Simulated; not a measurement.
# Bi2Cd2I2Se4, PBE: a self-consistent calculation at fixed positions

Program: an electronic-structure code (development build), plane waves with its own PAW datasets. The cell matches entry 4001496 of the Crystallography Open Database, at 1.009 times its volume per atom.

## Input

Lengths are in Å, energies in eV and positions fractional. Keys for the starting density, mixing and convergence are left out.

```yaml
crystal:
  lattice:
    - [0.0, 4.204189, 0.0]
    - [6.849358, -2.102094, 0.0]
    - [0.157005, 0.0, -10.221434]
  atoms:
    - { symbol: Bi, position: [0.28679, 0.57358, 0.31286] }
    - { symbol: Bi, position: [0.71321, 0.42642, 0.68714] }
    - { symbol: Cd, position: [0.0, 0.0, 0.5] }
    - { symbol: Cd, position: [0.0, 0.0, 0.0] }
    - { symbol: I, position: [0.36088, 0.72176, 0.9234] }
    - { symbol: I, position: [0.63912, 0.27824, 0.0766] }
    - { symbol: Se, position: [0.92128, 0.84256, 0.25835] }
    - { symbol: Se, position: [0.07872, 0.15744, 0.74165] }
    - { symbol: Se, position: [0.35803, 0.71606, 0.55798] }
    - { symbol: Se, position: [0.64197, 0.28394, 0.44202] }
kpoints:
  mp_grid: { grid: [5, 3, 2], shift: [0.5, 0.5, 0.5] }
magnetization:
  spin_polarized: false
scf:
  occupations: { method: fermi_dirac }
  lower_state_search: "off"
hamiltonian:
  pseudopotentials: { kind: paw }
  xc: pbe
basis:
  ecutwfc: 420
```

## Result

- Free energy: -78208.7911 eV per cell, -7820.8791 eV per atom (its zero depends on the PAW datasets)
- Energy extrapolated to zero smearing: -78208.7911 eV per cell
- Valence electrons: 168
- k-points at the start of the run: 15
- Spin: not polarised

Electrons near each atom are the smooth valence density's integral over a sphere (radii in Å: Bi 1.40, Cd 1.40, I 1.40, Se 1.40). The spheres may overlap, only waves up to 11 Å⁻¹ are summed, and the values aren't ionic charges.

| Atom | Electrons |
|---|---|
| Bi 1 | 12.66 |
| Bi 2 | 12.66 |
| Cd 3 | 18.62 |
| Cd 4 | 18.60 |
| I 5 | 15.09 |
| I 6 | 15.09 |
| Se 7 | 14.99 |
| Se 8 | 14.99 |
| Se 9 | 14.98 |
| Se 10 | 14.98 |

Long-wave Fourier components of the smooth valence density, as its integral over the cell times exp(-iG·r), in electrons:

| h k l | d, Å | Re | Im |
|---|---|---|---|
| 0 0 1 | 10.221 | -12.5 | 0.00 |
| 0 1 0 | 6.849 | 18.0 | 0.00 |
| 0 1 1 | 5.730 | 19.2 | 0.00 |
| 0 1 -1 | 5.649 | -1.97 | 0.00 |
| 0 0 2 | 5.111 | 27.0 | 0.00 |
| 0 1 2 | 4.126 | 11.5 | 0.00 |
| 0 1 -2 | 4.066 | 36.0 | 0.00 |
| 1 0 0 | 4.019 | 17.2 | 0.00 |
| 1 -1 0 | 4.019 | 17.2 | 0.00 |
| 1 0 1 | 3.746 | 11.2 | 0.00 |
| 1 -1 -1 | 3.746 | 11.2 | 0.00 |
| 1 0 -1 | 3.735 | -8.48 | 0.00 |
| 1 -1 1 | 3.735 | -8.48 | 0.00 |
| 0 2 0 | 3.424 | -12.1 | 0.00 |

This state isn't known to be the ground state.
